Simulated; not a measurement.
# La2F2O2, a composed functional: a self-consistent calculation at fixed positions

Program: an electronic-structure code (development build), plane waves with its own PAW datasets. The cell is disordered. It was generated, and needn't be a real material.

## Input

Lengths are in Å, energies in eV and positions fractional. Keys for the starting density, mixing and convergence are left out.

```yaml
crystal:
  lattice:
    - [5.089907, -0.385191, -0.439525]
    - [0.471469, 4.356356, 0.558613]
    - [-0.300915, -0.092733, 4.666817]
  atoms:
    - { symbol: La, position: [0.336815, 0.87043, 0.017802] }
    - { symbol: La, position: [0.992742, 0.418803, 0.486755] }
    - { symbol: F, position: [0.503138, 0.675059, 0.558734] }
    - { symbol: F, position: [0.819527, 0.971798, 0.937575] }
    - { symbol: O, position: [0.619768, 0.310266, 0.8117] }
    - { symbol: O, position: [0.502719, 0.07753, 0.525694] }
kpoints:
  mp_grid: { grid: [4, 4, 4], shift: [0.5, 0.0, 0.0] }
magnetization:
  spin_polarized: false
scf:
  occupations: { method: fermi_dirac }
  lower_state_search: "off"
hamiltonian:
  pseudopotentials: { kind: paw }
  xc: { exchange: rpw86, correlation: none }
basis:
  ecutwfc: 420
```

## Result

- Free energy: -15184.9542 eV per cell, -2530.8257 eV per atom (its zero depends on the PAW datasets)
- Energy extrapolated to zero smearing: -15184.8731 eV per cell
- Valence electrons: 48
- k-points at the start of the run: 32
- Spin: not polarised

Electrons near each atom are the smooth valence density's integral over a sphere (radii in Å: La 1.40, F 0.96, O 0.95). The spheres may overlap, only waves up to 11 Å⁻¹ are summed, and the values aren't ionic charges.

| Atom | Electrons |
|---|---|
| La 1 | 8.16 |
| La 2 | 8.13 |
| F 3 | 6.70 |
| F 4 | 6.68 |
| O 5 | 5.48 |
| O 6 | 5.50 |

Long-wave Fourier components of the smooth valence density, as its integral over the cell times exp(-iG·r), in electrons:

| h k l | d, Å | Re | Im |
|---|---|---|---|
| 1 0 0 | 5.064 | -9.62 | 3.86 |
| 0 0 1 | 4.601 | -3.15 | 9.21 |
| 0 1 0 | 4.392 | 4.83 | 0.78 |
| 1 0 -1 | 3.694 | 9.11 | 6.67 |
| 1 1 0 | 3.379 | 1.23 | -2.34 |
| 0 1 1 | 3.356 | 12.4 | 2.57 |
| 1 -1 0 | 3.260 | -8.32 | 4.24 |
| 1 0 1 | 3.175 | -1.22 | -3.19 |
| 0 1 -1 | 3.024 | 6.84 | 1.54 |
| 1 -1 -1 | 2.910 | 2.71 | -3.15 |
| 1 1 -1 | 2.751 | 10.5 | 1.90 |
| 1 1 1 | 2.697 | 5.14 | 10.4 |
| 2 0 0 | 2.532 | 7.38 | 2.50 |
| 1 -1 1 | 2.465 | 3.57 | -1.15 |

This state isn't known to be the ground state.
